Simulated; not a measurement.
# Ti15Cd8, RPBE +U: a self-consistent calculation at fixed positions

Program: an electronic-structure code (development build), plane waves with its own PAW datasets. The cell is a crystal's, with a point defect. It was generated, and needn't be a real material.

## Input

Lengths are in Å, energies in eV and positions fractional. Keys for the starting density, mixing and convergence are left out.

```yaml
crystal:
  lattice:
    - [-3.074109, 5.761517, -0.031064]
    - [8.786474, 5.543591, -0.02439]
    - [1.451424, 1.433941, -6.829288]
  atoms:
    - { symbol: Ti, position: [0.790807, 0.367008, 0.371646], spin: 1.0 }
    - { symbol: Ti, position: [0.53676, 0.624595, 0.358576], spin: 1.0 }
    - { symbol: Ti, position: [0.286035, 0.880146, 0.377136], spin: 1.0 }
    - { symbol: Ti, position: [0.03656, 0.12496, 0.345384], spin: 1.0 }
    - { symbol: Ti, position: [0.926632, 0.7528, 0.374641], spin: 1.0 }
    - { symbol: Ti, position: [0.655523, 0.007567, 0.356038], spin: 1.0 }
    - { symbol: Ti, position: [0.439499, 0.242662, 0.348685], spin: 1.0 }
    - { symbol: Ti, position: [0.150143, 0.494586, 0.339507], spin: 1.0 }
    - { symbol: Ti, position: [0.864916, 0.516404, 0.634124], spin: 1.0 }
    - { symbol: Ti, position: [0.314645, 0.00343, 0.656692], spin: 1.0 }
    - { symbol: Ti, position: [0.082299, 0.251223, 0.670166], spin: 1.0 }
    - { symbol: Ti, position: [0.967971, 0.86995, 0.668233], spin: 1.0 }
    - { symbol: Ti, position: [0.691374, 0.133664, 0.627862], spin: 1.0 }
    - { symbol: Ti, position: [0.48277, 0.372178, 0.64273], spin: 1.0 }
    - { symbol: Ti, position: [0.188556, 0.63556, 0.63131], spin: 1.0 }
    - { symbol: Cd, position: [0.0184, 0.01059, 0.978143] }
    - { symbol: Cd, position: [0.723048, 0.242299, 0.019527] }
    - { symbol: Cd, position: [0.492415, 0.490247, 0.018049] }
    - { symbol: Cd, position: [0.258154, 0.749178, 0.999277] }
    - { symbol: Cd, position: [0.861563, 0.609361, 0.006691] }
    - { symbol: Cd, position: [0.646794, 0.885525, 0.022043] }
    - { symbol: Cd, position: [0.352401, 0.132821, 0.000137] }
    - { symbol: Cd, position: [0.124282, 0.361863, 0.012535] }
kpoints:
  mp_grid: { grid: [3, 2, 3], shift: [0.0, 0.5, 0.5] }
magnetization:
  spin_polarized: true
scf:
  occupations: { method: fermi_dirac }
hamiltonian:
  pseudopotentials: { kind: paw }
  xc: rpbe
  hubbard:
    projectors: all-electron-ortho-atomic
    sites: [{ species: Ti, l: d, u_eff: 5.82 }]
basis:
  ecutwfc: 420
```

## Result

- Free energy: -103595.7490 eV per cell, -4504.1630 eV per atom (its zero depends on the PAW datasets)
- Energy extrapolated to zero smearing: -103595.6169 eV per cell
- Valence electrons: 340
- k-points at the start of the run: 9
- Spin: collinear

Electrons near each atom are the smooth valence density's integral over a sphere (radii in Å: Ti 1.40, Cd 1.40). The spheres may overlap, only waves up to 11 Å⁻¹ are summed, and the values aren't ionic charges. The spin moments are the program's own, from other spheres that don't overlap.

| Atom | Electrons | Spin moment, μB |
|---|---|---|
| Ti 1 | 11.03 | -1.83 |
| Ti 2 | 10.84 | 2.06 |
| Ti 3 | 10.96 | -1.95 |
| Ti 4 | 10.91 | -1.99 |
| Ti 5 | 10.96 | 1.87 |
| Ti 6 | 10.97 | 1.95 |
| Ti 7 | 11.03 | 1.89 |
| Ti 8 | 10.92 | 1.96 |
| Ti 9 | 11.00 | -1.86 |
| Ti 10 | 10.95 | -1.91 |
| Ti 11 | 10.91 | 2.04 |
| Ti 12 | 10.93 | 1.96 |
| Ti 13 | 11.02 | -1.89 |
| Ti 14 | 10.92 | 1.92 |
| Ti 15 | 11.02 | -1.86 |
| Cd 16 | 18.94 | 0.01 |
| Cd 17 | 18.88 | 0.02 |
| Cd 18 | 18.85 | 0.01 |
| Cd 19 | 18.78 | 0.01 |
| Cd 20 | 18.81 | 0.00 |
| Cd 21 | 18.80 | 0.00 |
| Cd 22 | 18.96 | 0.00 |
| Cd 23 | 18.89 | 0.00 |

Long-wave Fourier components of the smooth valence density, as its integral over the cell times exp(-iG·r), in electrons:

| h k l | d, Å | Re | Im |
|---|---|---|---|
| 0 1 0 | 9.955 | 2.25 | -18.3 |
| 0 0 1 | 6.822 | 46.9 | -13.0 |
| 0 1 1 | 6.536 | 4.97 | 3.36 |
| 1 0 0 | 6.498 | 10.9 | -7.16 |
| 1 1 0 | 5.572 | 5.30 | 9.37 |
| 1 -1 0 | 5.319 | -5.82 | -17.8 |
| 0 1 -1 | 5.016 | -2.07 | -6.17 |
| 0 2 0 | 4.978 | 6.80 | -5.13 |
| 1 0 1 | 4.875 | 2.75 | 12.5 |
| 1 1 1 | 4.855 | -8.16 | -2.55 |
| 0 2 1 | 4.688 | -2.11 | 5.63 |
| 1 0 -1 | 4.552 | -15.0 | -15.9 |
| 1 -1 -1 | 4.396 | 2.22 | 8.43 |
| 1 2 0 | 4.052 | -2.33 | 3.96 |

A later search on this cell and these settings reached a lower state, so the state above isn't the ground state.
